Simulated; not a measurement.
# Tl6Er6Pd6, PBE: a self-consistent calculation at fixed positions

Program: an electronic-structure code (development build), plane waves with its own PAW datasets. The cell is a slab in vacuum. It was generated, and needn't be a real material.

## Input

Lengths are in Å, energies in eV and positions fractional. Keys for the starting density, mixing and convergence are left out.

```yaml
crystal:
  lattice:
    - [7.667945, 0.0, 0.0]
    - [0.002017, -3.689896, 0.0]
    - [0.0, 0.0, 26.085047]
  atoms:
    - { symbol: Tl, position: [0.496708, 0.002269, 0.130319] }
    - { symbol: Tl, position: [0.999671, 0.976705, 0.377979] }
    - { symbol: Tl, position: [0.13228, 0.986577, 0.065648] }
    - { symbol: Tl, position: [0.638123, 0.993359, 0.32053] }
    - { symbol: Tl, position: [0.139058, 0.006977, 0.189615] }
    - { symbol: Tl, position: [0.63443, 0.994036, 0.446274] }
    - { symbol: Er, position: [0.842938, 0.473799, 0.125198] }
    - { symbol: Er, position: [0.346049, 0.492343, 0.381666] }
    - { symbol: Er, position: [0.459757, 0.494505, 0.237631] }
    - { symbol: Er, position: [0.972118, 0.463258, 0.486841] }
    - { symbol: Er, position: [0.45925, 0.48609, 0.021098] }
    - { symbol: Er, position: [0.968796, 0.505462, 0.277847] }
    - { symbol: Pd, position: [0.756807, 0.003947, 0.044654] }
    - { symbol: Pd, position: [0.247644, 0.983069, 0.298275] }
    - { symbol: Pd, position: [0.753207, 0.974219, 0.210092] }
    - { symbol: Pd, position: [0.252692, 0.009945, 0.464185] }
    - { symbol: Pd, position: [0.257633, 0.517565, 0.126322] }
    - { symbol: Pd, position: [0.758632, 0.496335, 0.378187] }
kpoints:
  mp_grid: { grid: [3, 5, 1], shift: [0.0, 0.0, 0.0] }
magnetization:
  spin_polarized: false
scf:
  occupations: { method: fermi_dirac }
  lower_state_search: "off"
hamiltonian:
  pseudopotentials: { kind: paw }
  xc: pbe
basis:
  ecutwfc: 420
```

## Result

- Free energy: -183023.5888 eV per cell, -10167.9772 eV per atom (its zero depends on the PAW datasets)
- Energy extrapolated to zero smearing: -183021.8514 eV per cell
- Valence electrons: 318
- k-points at the start of the run: 8
- Spin: not polarised

Electrons near each atom are the smooth valence density's integral over a sphere (radii in Å: Tl 1.40, Er 1.40, Pd 1.40). The spheres may overlap, only waves up to 11 Å⁻¹ are summed, and the values aren't ionic charges.

| Atom | Electrons |
|---|---|
| Tl 1 | 11.53 |
| Tl 2 | 11.56 |
| Tl 3 | 11.48 |
| Tl 4 | 11.58 |
| Tl 5 | 11.52 |
| Tl 6 | 11.40 |
| Er 7 | 20.06 |
| Er 8 | 20.06 |
| Er 9 | 20.05 |
| Er 10 | 19.99 |
| Er 11 | 19.97 |
| Er 12 | 20.08 |
| Pd 13 | 17.23 |
| Pd 14 | 17.41 |
| Pd 15 | 17.33 |
| Pd 16 | 17.24 |
| Pd 17 | 17.69 |
| Pd 18 | 17.68 |

Long-wave Fourier components of the smooth valence density, as the integral over the cell of the density times exp(-iG·r), in electrons:

| h k l | d, Å | Re | Im |
|---|---|---|---|
| 0 0 1 | 26.085 | -5.97 | -198 |
| 0 0 2 | 13.043 | 4.41 | 1.45 |
| 0 0 3 | 8.695 | -1.54 | -61.0 |
| 1 0 0 | 7.668 | 1.47 | -2.65 |
| 1 0 1 | 7.357 | -24.7 | 8.91 |
| 1 0 -1 | 7.357 | -22.6 | 9.43 |
| 1 0 2 | 6.610 | 5.24 | -1.95 |
| 1 0 -2 | 6.610 | -4.77 | 0.64 |
| 0 0 4 | 6.521 | 7.29 | -6.18 |
| 1 0 3 | 5.751 | -24.5 | 5.64 |
| 1 0 -3 | 5.751 | -26.1 | 3.57 |
| 0 0 5 | 5.217 | -10.7 | -33.7 |
| 1 0 4 | 4.968 | -0.32 | -7.79 |
| 1 0 -4 | 4.968 | -2.33 | 2.76 |

This state isn't known to be the ground state. Spin polarisation was switched off, and a magnetic state may lie much lower.
